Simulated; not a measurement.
# Ir4Sr2B4, r2SCAN: a self-consistent calculation at fixed positions

Program: an electronic-structure code (development build), plane waves with its own PAW datasets. The cell is a known structure type with other elements put in, then strained and with its atoms displaced. It was generated, and needn't be a real material.

## Input

Lengths are in Å, energies in eV and positions fractional. Keys for the starting density, mixing and convergence are left out.

```yaml
crystal:
  lattice:
    - [0.152725, 4.721074, 3.000496]
    - [-0.14293, -4.71055, 2.983982]
    - [5.11664, 0.162588, -2.983513]
  atoms:
    - { symbol: Ir, position: [0.345914, 0.303704, 0.722718] }
    - { symbol: Ir, position: [0.610918, 0.60271, 0.252576] }
    - { symbol: Ir, position: [0.392294, 0.887506, 0.742662] }
    - { symbol: Ir, position: [0.11605, 0.594614, 0.253195] }
    - { symbol: Sr, position: [0.931398, 0.957587, 0.979228] }
    - { symbol: Sr, position: [0.72955, 0.249471, 0.527847] }
    - { symbol: B, position: [0.350287, 0.681086, 0.030825] }
    - { symbol: B, position: [0.690018, 0.30473, 0.98358] }
    - { symbol: B, position: [0.447211, 0.589234, 0.490162] }
    - { symbol: B, position: [0.097875, 0.908162, 0.48929] }
kpoints:
  mp_grid: { grid: [4, 4, 4], shift: [0.5, 0.0, 0.0] }
magnetization:
  spin_polarized: false
scf:
  occupations: { method: fermi_dirac }
  lower_state_search: "off"
hamiltonian:
  pseudopotentials: { kind: paw }
  xc: r2scan
basis:
  ecutwfc: 500
```

## Result

- Free energy: -55534.5283 eV per cell, -5553.4528 eV per atom (its zero depends on the PAW datasets)
- Energy extrapolated to zero smearing: -55534.4955 eV per cell
- Valence electrons: 100
- k-points at the start of the run: 32
- Spin: not polarised

Electrons near each atom are the smooth valence density's integral over a sphere (radii in Å: Ir 1.40, Sr 1.40, B 1.15). The spheres may overlap, only waves up to 11 Å⁻¹ are summed, and the values aren't ionic charges.

| Atom | Electrons |
|---|---|
| Ir 1 | 16.66 |
| Ir 2 | 16.65 |
| Ir 3 | 16.82 |
| Ir 4 | 16.77 |
| Sr 5 | 8.20 |
| Sr 6 | 8.24 |
| B 7 | 3.06 |
| B 8 | 3.44 |
| B 9 | 3.61 |
| B 10 | 3.92 |

Long-wave Fourier components of the smooth valence density, as its integral over the cell times exp(-iG·r), in electrons:

| h k l | d, Å | Re | Im |
|---|---|---|---|
| 0 0 1 | 5.114 | -3.57 | 1.53 |
| 1 -1 0 | 4.708 | -0.91 | -1.61 |
| 1 0 0 | 4.603 | -15.4 | -11.8 |
| 0 1 -1 | 4.581 | -15.4 | -21.0 |
| 1 0 -1 | 4.469 | -9.55 | 17.3 |
| 0 1 0 | 4.468 | -10.9 | 8.63 |
| 1 -1 1 | 3.580 | 9.54 | 1.72 |
| 1 -1 -1 | 3.358 | 1.40 | 3.50 |
| 1 1 -1 | 2.992 | -1.18 | 8.12 |
| 1 0 1 | 2.877 | 16.8 | -11.6 |
| 0 1 -2 | 2.867 | 18.5 | -11.5 |
| 0 1 1 | 2.784 | 17.9 | 24.5 |
| 1 0 -2 | 2.780 | 16.8 | 14.0 |
| 2 -1 0 | 2.727 | -6.42 | 7.92 |

This state isn't known to be the ground state.
